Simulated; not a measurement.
# Co2N4C2, a composed functional: a self-consistent calculation at fixed positions

Program: an electronic-structure code (development build), plane waves with its own PAW datasets. The cell is a known structure type with other elements put in, then strained and with its atoms displaced. It was generated, and needn't be a real material.

## Input

Lengths are in Å, energies in eV and positions fractional. Keys for the starting density, mixing and convergence are left out.

```yaml
crystal:
  lattice:
    - [1.605015, 2.821066, -0.017519]
    - [-1.655164, 2.85002, -0.067643]
    - [0.144148, -0.141399, 9.401019]
  atoms:
    - { symbol: Co, position: [0.996518, 0.996172, 0.498864] }
    - { symbol: Co, position: [0.985687, 0.010284, 0.999218] }
    - { symbol: "N", position: [0.662104, 0.661163, 0.376976] }
    - { symbol: "N", position: [0.342835, 0.322521, 0.88131] }
    - { symbol: "N", position: [0.668969, 0.66627, 0.116124] }
    - { symbol: "N", position: [0.331779, 0.327819, 0.62247] }
    - { symbol: C, position: [0.673415, 0.667152, 0.250057] }
    - { symbol: C, position: [0.346151, 0.332117, 0.750481] }
kpoints:
  mp_grid: { grid: [6, 6, 2], shift: [0.5, 0.5, 0.0] }
magnetization:
  spin_polarized: false
scf:
  occupations: { method: methfessel_paxton, width: 0.0152 }
  lower_state_search: "off"
hamiltonian:
  pseudopotentials: { kind: paw }
  xc: { exchange: { rpbe: 0.21, b88: 0.79 }, correlation: pbe }
basis:
  ecutwfc: 420
```

## Result

- Free energy: -12306.6609 eV per cell, -1538.3326 eV per atom (its zero depends on the PAW datasets)
- Energy extrapolated to zero smearing: -12306.6608 eV per cell
- Valence electrons: 62
- k-points at the start of the run: 36
- Spin: not polarised

Electrons near each atom are the smooth valence density's integral over a sphere (radii in Å: Co 1.39, N 1.02, C 1.06). The spheres may overlap, only waves up to 11 Å⁻¹ are summed, and the values aren't ionic charges.

| Atom | Electrons |
|---|---|
| Co 1 | 16.35 |
| Co 2 | 16.43 |
| N 3 | 5.37 |
| N 4 | 5.30 |
| N 5 | 5.24 |
| N 6 | 5.35 |
| C 7 | 5.24 |
| C 8 | 5.31 |

Long-wave Fourier components of the smooth valence density, as the integral over the cell of the density times exp(-iG·r), in electrons:

| h k l | d, Å | Re | Im |
|---|---|---|---|
| 0 0 1 | 9.395 | 0.23 | 0.01 |
| 0 0 2 | 4.697 | 24.6 | 0.38 |
| 0 0 3 | 3.131 | 0.54 | -0.16 |
| 0 1 0 | 2.846 | 16.1 | -0.73 |
| 1 1 0 | 2.834 | 15.9 | 0.83 |
| 1 0 0 | 2.805 | 15.5 | 1.54 |
| 0 1 -1 | 2.756 | -10.9 | -1.27 |
| 1 1 -1 | 2.736 | 10.6 | -0.09 |
| 1 0 1 | 2.696 | 10.3 | 0.66 |
| 0 1 1 | 2.693 | 10.7 | -0.81 |
| 1 1 1 | 2.692 | -10.7 | -0.19 |
| 1 0 -1 | 2.679 | -10.6 | 1.27 |
| 0 1 -2 | 2.480 | 23.8 | -0.67 |
| 1 1 -2 | 2.459 | 23.6 | 0.12 |

This state isn't known to be the ground state. Spin polarisation was switched off, and a magnetic state may lie much lower.
